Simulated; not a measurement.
# PdLi2O2, HSE06: a self-consistent calculation at fixed positions

Program: an electronic-structure code (development build), plane waves with its own PAW datasets. The cell is strained, with displaced atoms. It was generated, and needn't be a real material.

## Input

Lengths are in Å, energies in eV and positions fractional. Keys for the starting density, mixing and convergence are left out.

```yaml
crystal:
  lattice:
    - [0.002367, 2.928903, 0.004007]
    - [3.710178, 0.002975, -0.024896]
    - [1.887406, 1.45964, -4.638042]
  atoms:
    - { symbol: Pd, position: [0.019814, 0.004495, 0.94449], spin: 1.0 }
    - { symbol: Li, position: [0.280834, 0.234901, 0.491095] }
    - { symbol: Li, position: [0.809299, 0.739375, 0.519679] }
    - { symbol: O, position: [0.576714, 0.097228, 0.718899] }
    - { symbol: O, position: [0.321332, 0.863443, 0.302894] }
kpoints:
  mp_grid: { grid: [4, 3, 2], shift: [0, 0, 0] }
magnetization:
  spin_polarized: true
scf:
  occupations: { method: fermi_dirac }
hamiltonian:
  pseudopotentials: { kind: paw }
  xc: hse06
basis:
  ecutwfc: 420
```

## Result

The hybrid ran on the mesh above. Its free energy and density were then corrected to a 6×5×4 mesh, by adding the change that a PBE run showed between the two meshes.

- Free energy: -8518.0843 eV per cell, -1703.6169 eV per atom (its zero depends on the PAW datasets)
- Valence electrons: 36
- k-points at the start of the run: 14
- Spin: collinear, with every site's spin moment under 0.01 μB

Electrons near each atom are the smooth valence density's integral over a sphere (radii in Å: Pd 1.40, Li 1.40, O 0.95). The spheres may overlap, only waves up to 11 Å⁻¹ are summed, and the values aren't ionic charges.

| Atom | Electrons |
|---|---|
| Pd 1 | 18.27 |
| Li 2 | 5.08 |
| Li 3 | 4.87 |
| O 4 | 6.07 |
| O 5 | 5.74 |

Long-wave Fourier components of the smooth valence density, as the integral over the cell of the density times exp(-iG·r), in electrons:

| h k l | d, Å | Re | Im |
|---|---|---|---|
| 0 0 1 | 4.627 | 6.32 | 5.29 |
| 0 1 1 | 3.460 | 16.0 | 4.16 |
| 0 1 0 | 3.428 | 19.8 | 0.57 |
| 1 0 0 | 2.795 | 5.57 | -3.38 |
| 1 0 1 | 2.790 | 5.86 | 1.58 |
| 0 1 2 | 2.388 | 0.46 | 5.93 |
| 0 1 -1 | 2.356 | 2.47 | -4.58 |
| 0 0 2 | 2.314 | 3.99 | 6.54 |
| 1 1 1 | 2.301 | 5.52 | -1.59 |
| 1 -1 0 | 2.297 | 4.91 | -3.46 |
| 1 0 -1 | 2.127 | 12.8 | -1.50 |
| 1 0 2 | 2.121 | 13.9 | 5.43 |
| 1 -1 -1 | 2.066 | 6.23 | -1.77 |
| 1 1 2 | 2.065 | 7.11 | 5.92 |

This state isn't known to be the ground state.
